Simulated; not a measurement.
# PLiS4Zn, a composed functional: a self-consistent calculation at fixed positions

Program: an electronic-structure code (development build), plane waves with its own PAW datasets. The cell is strained, with displaced atoms. It was generated, and needn't be a real material.

## Input

Lengths are in Å, energies in eV and positions fractional. Keys for the starting density, mixing and convergence are left out.

```yaml
crystal:
  lattice:
    - [-0.007031, 5.847942, -0.01723]
    - [5.865678, -0.007031, -0.006835]
    - [2.934633, 2.933839, -4.561468]
  atoms:
    - { symbol: P, position: [0.735881, 0.273566, 0.507102] }
    - { symbol: Li, position: [0.478113, 0.504872, 0.017408] }
    - { symbol: S, position: [0.382713, 0.908855, 0.733546] }
    - { symbol: S, position: [0.064567, 0.127957, 0.261475] }
    - { symbol: S, position: [0.842764, 0.350224, 0.755889] }
    - { symbol: S, position: [0.619287, 0.559617, 0.280647] }
    - { symbol: Zn, position: [0.002578, 0.001044, 0.004278] }
kpoints:
  mp_grid: { grid: [4, 4, 4], shift: [0.5, 0.5, 0.5] }
magnetization:
  spin_polarized: false
scf:
  occupations: { method: fermi_dirac, width: 0.0313 }
  lower_state_search: "off"
hamiltonian:
  pseudopotentials: { kind: paw }
  xc: { exchange: { pbe: 0.63, rpw86: 0.37 }, correlation: pbesol }
basis:
  ecutwfc: 420
```

## Result

- Free energy: -7948.1878 eV per cell, -1135.4554 eV per atom (its zero depends on the PAW datasets)
- Energy extrapolated to zero smearing: -7948.1878 eV per cell
- Valence electrons: 44
- k-points at the start of the run: 32
- Spin: not polarised

Electrons near each atom are the smooth valence density's integral over a sphere (radii in Å: P 1.39, Li 1.40, S 1.32, Zn 1.40). The spheres may overlap, only waves up to 11 Å⁻¹ are summed, and the values aren't ionic charges.

| Atom | Electrons |
|---|---|
| P 1 | 5.05 |
| Li 2 | 2.87 |
| S 3 | 5.30 |
| S 4 | 5.35 |
| S 5 | 5.36 |
| S 6 | 5.52 |
| Zn 7 | 11.38 |

Long-wave Fourier components of the smooth valence density, as the integral over the cell of the density times exp(-iG·r), in electrons:

| h k l | d, Å | Re | Im |
|---|---|---|---|
| 0 1 1 | 4.935 | 8.13 | 4.70 |
| 1 0 1 | 4.933 | 9.25 | -5.43 |
| 0 1 0 | 4.925 | 7.51 | -5.90 |
| 1 0 0 | 4.906 | 7.56 | 4.61 |
| 0 0 1 | 4.549 | 7.74 | -0.33 |
| 1 -1 0 | 4.146 | 8.67 | -1.14 |
| 1 1 1 | 4.136 | 9.17 | -1.67 |
| 1 1 2 | 3.069 | 10.7 | 9.67 |
| 1 -1 1 | 3.068 | 12.1 | -10.0 |
| 1 -1 -1 | 3.061 | 10.8 | 11.6 |
| 1 1 0 | 3.052 | 14.4 | -10.2 |
| 0 2 1 | 2.933 | 2.20 | -2.26 |
| 2 0 1 | 2.924 | 2.29 | -2.16 |
| 1 0 2 | 2.699 | 5.17 | -0.25 |

This state isn't known to be the ground state.
